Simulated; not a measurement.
# PdF6Cs2Tl, revPBE: a self-consistent calculation at fixed positions

Program: an electronic-structure code (development build), plane waves with its own PAW datasets. The cell is a crystal's, with a point defect. It was generated, and needn't be a real material.

## Input

Lengths are in Å, energies in eV and positions fractional. Keys for the starting density, mixing and convergence are left out.

```yaml
crystal:
  lattice:
    - [0.040046, 4.673184, 4.61885]
    - [4.615081, 0.049517, 4.609379]
    - [4.674132, 4.722764, -0.009534]
  atoms:
    - { symbol: Pd, position: [0.00449, 0.999671, 0.997883] }
    - { symbol: F, position: [0.78379, 0.209927, 0.205079] }
    - { symbol: F, position: [0.215944, 0.791288, 0.199291] }
    - { symbol: F, position: [0.206887, 0.793411, 0.801408] }
    - { symbol: F, position: [0.797359, 0.202743, 0.785634] }
    - { symbol: F, position: [0.206426, 0.215281, 0.792284] }
    - { symbol: F, position: [0.789371, 0.785988, 0.211397] }
    - { symbol: Cs, position: [0.250865, 0.253089, 0.250225] }
    - { symbol: Cs, position: [0.746562, 0.748357, 0.754859] }
    - { symbol: Tl, position: [0.589448, 0.476384, 0.585546] }
kpoints:
  mp_grid: { grid: [4, 4, 4], shift: [0.5, 0.5, 0.5] }
magnetization:
  spin_polarized: false
scf:
  occupations: { method: gaussian, width: 0.2441 }
  lower_state_search: "off"
hamiltonian:
  pseudopotentials: { kind: paw }
  xc: revpbe
basis:
  ecutwfc: 420
```

## Result

- Free energy: -34648.4220 eV per cell, -3464.8422 eV per atom (its zero depends on the PAW datasets)
- Energy extrapolated to zero smearing: -34648.3436 eV per cell
- Valence electrons: 91
- k-points at the start of the run: 32
- Spin: not polarised

Electrons near each atom are the smooth valence density's integral over a sphere (radii in Å: Pd 1.40, F 0.96, Cs 1.40, Tl 1.40). The spheres may overlap, only waves up to 11 Å⁻¹ are summed, and the values aren't ionic charges.

| Atom | Electrons |
|---|---|
| Pd 1 | 18.20 |
| F 2 | 6.71 |
| F 3 | 6.72 |
| F 4 | 6.75 |
| F 5 | 6.83 |
| F 6 | 6.72 |
| F 7 | 6.71 |
| Cs 8 | 6.71 |
| Cs 9 | 6.71 |
| Tl 10 | 11.44 |

Long-wave Fourier components of the smooth valence density, as its integral over the cell times exp(-iG·r), in electrons:

| h k l | d, Å | Re | Im |
|---|---|---|---|
| 0 0 1 | 5.402 | 17.3 | 5.38 |
| 1 1 1 | 5.386 | 19.8 | 8.11 |
| 1 0 0 | 5.325 | 16.2 | 4.91 |
| 0 1 0 | 5.311 | 14.8 | -1.37 |
| 1 0 1 | 4.672 | 22.7 | -8.63 |
| 0 1 1 | 4.624 | 27.4 | -2.26 |
| 1 1 0 | 4.619 | 26.7 | -4.45 |
| 1 1 2 | 3.322 | 12.4 | -8.52 |
| 2 1 1 | 3.285 | 11.0 | -7.70 |
| 0 1 -1 | 3.285 | 16.6 | 5.01 |
| 1 0 -1 | 3.275 | 18.4 | -2.26 |
| 1 2 1 | 3.261 | 15.9 | -5.03 |
| 1 -1 0 | 3.252 | 16.4 | -4.71 |
| 1 0 2 | 2.829 | 10.0 | 6.04 |

This state isn't known to be the ground state.
